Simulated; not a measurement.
# Ir2Li2Ga4, LDA +U: a self-consistent calculation at fixed positions

Program: an electronic-structure code (development build), plane waves with its own PAW datasets. The cell is strained, with displaced atoms. It was generated, and needn't be a real material.

## Input

Lengths are in Å, energies in eV and positions fractional. Keys for the starting density, mixing and convergence are left out.

```yaml
crystal:
  lattice:
    - [-2.977679, 0.044501, 3.058376]
    - [2.972812, 0.012087, 3.053509]
    - [-0.032414, 5.841481, 0.056588]
  atoms:
    - { symbol: Ir, position: [0.959708, 0.011612, 0.957155] }
    - { symbol: Ir, position: [0.537326, 0.531181, 0.513683] }
    - { symbol: Li, position: [0.024693, 0.114295, 0.497104] }
    - { symbol: Li, position: [0.531381, 0.586117, 0.949265] }
    - { symbol: Ga, position: [0.977091, 0.507565, 0.21626] }
    - { symbol: Ga, position: [0.510423, 0.995543, 0.779461] }
    - { symbol: Ga, position: [0.008951, 0.502172, 0.724784] }
    - { symbol: Ga, position: [0.46509, 0.963284, 0.249445] }
kpoints:
  mp_grid: { grid: [4, 4, 3], shift: [0.0, 0.5, 0.0] }
magnetization:
  spin_polarized: false
scf:
  occupations: { method: fermi_dirac, width: 0.137 }
  lower_state_search: "off"
hamiltonian:
  pseudopotentials: { kind: paw }
  xc: lda
  hubbard:
    projectors: all-electron-ortho-atomic
    sites: [{ species: Ir, l: d, u_eff: 0.73 }]
basis:
  ecutwfc: 420
```

## Result

- Free energy: -38558.9780 eV per cell, -4819.8723 eV per atom (its zero depends on the PAW datasets)
- Energy extrapolated to zero smearing: -38558.8839 eV per cell
- Valence electrons: 92
- k-points at the start of the run: 24
- Spin: not polarised

Electrons near each atom are the smooth valence density's integral over a sphere (radii in Å: Ir 1.40, Li 1.40, Ga 1.40). The spheres may overlap, only waves up to 11 Å⁻¹ are summed, and the values aren't ionic charges.

| Atom | Electrons |
|---|---|
| Ir 1 | 16.44 |
| Ir 2 | 16.27 |
| Li 3 | 3.41 |
| Li 4 | 3.75 |
| Ga 5 | 12.25 |
| Ga 6 | 12.80 |
| Ga 7 | 12.63 |
| Ga 8 | 12.29 |

Eigenvalues of the Hubbard occupation matrices (for one spin):

- Ir 1 5d: 0.78 0.79 0.81 0.87 0.88
- Ir 2 5d: 0.78 0.79 0.80 0.87 0.88

Long-wave Fourier components of the smooth valence density, as its integral over the cell times exp(-iG·r), in electrons:

| h k l | d, Å | Re | Im |
|---|---|---|---|
| 0 0 1 | 5.840 | 2.17 | 5.89 |
| 1 0 0 | 4.266 | 0.11 | 5.73 |
| 0 1 0 | 4.260 | -0.30 | 4.65 |
| 1 0 1 | 3.480 | 14.4 | 2.78 |
| 0 1 1 | 3.451 | 22.1 | 0.97 |
| 0 1 -1 | 3.433 | 18.1 | -1.93 |
| 1 0 -1 | 3.411 | 18.1 | -0.10 |
| 1 1 0 | 3.055 | -13.8 | -9.17 |
| 1 -1 0 | 2.975 | -13.3 | 4.13 |
| 0 0 2 | 2.920 | -12.7 | 1.25 |
| 1 1 1 | 2.729 | -6.78 | 8.06 |
| 1 1 -1 | 2.687 | 3.62 | 2.68 |
| 1 -1 1 | 2.663 | -6.18 | 5.85 |
| 1 -1 -1 | 2.639 | 0.91 | -1.00 |

This state isn't known to be the ground state.
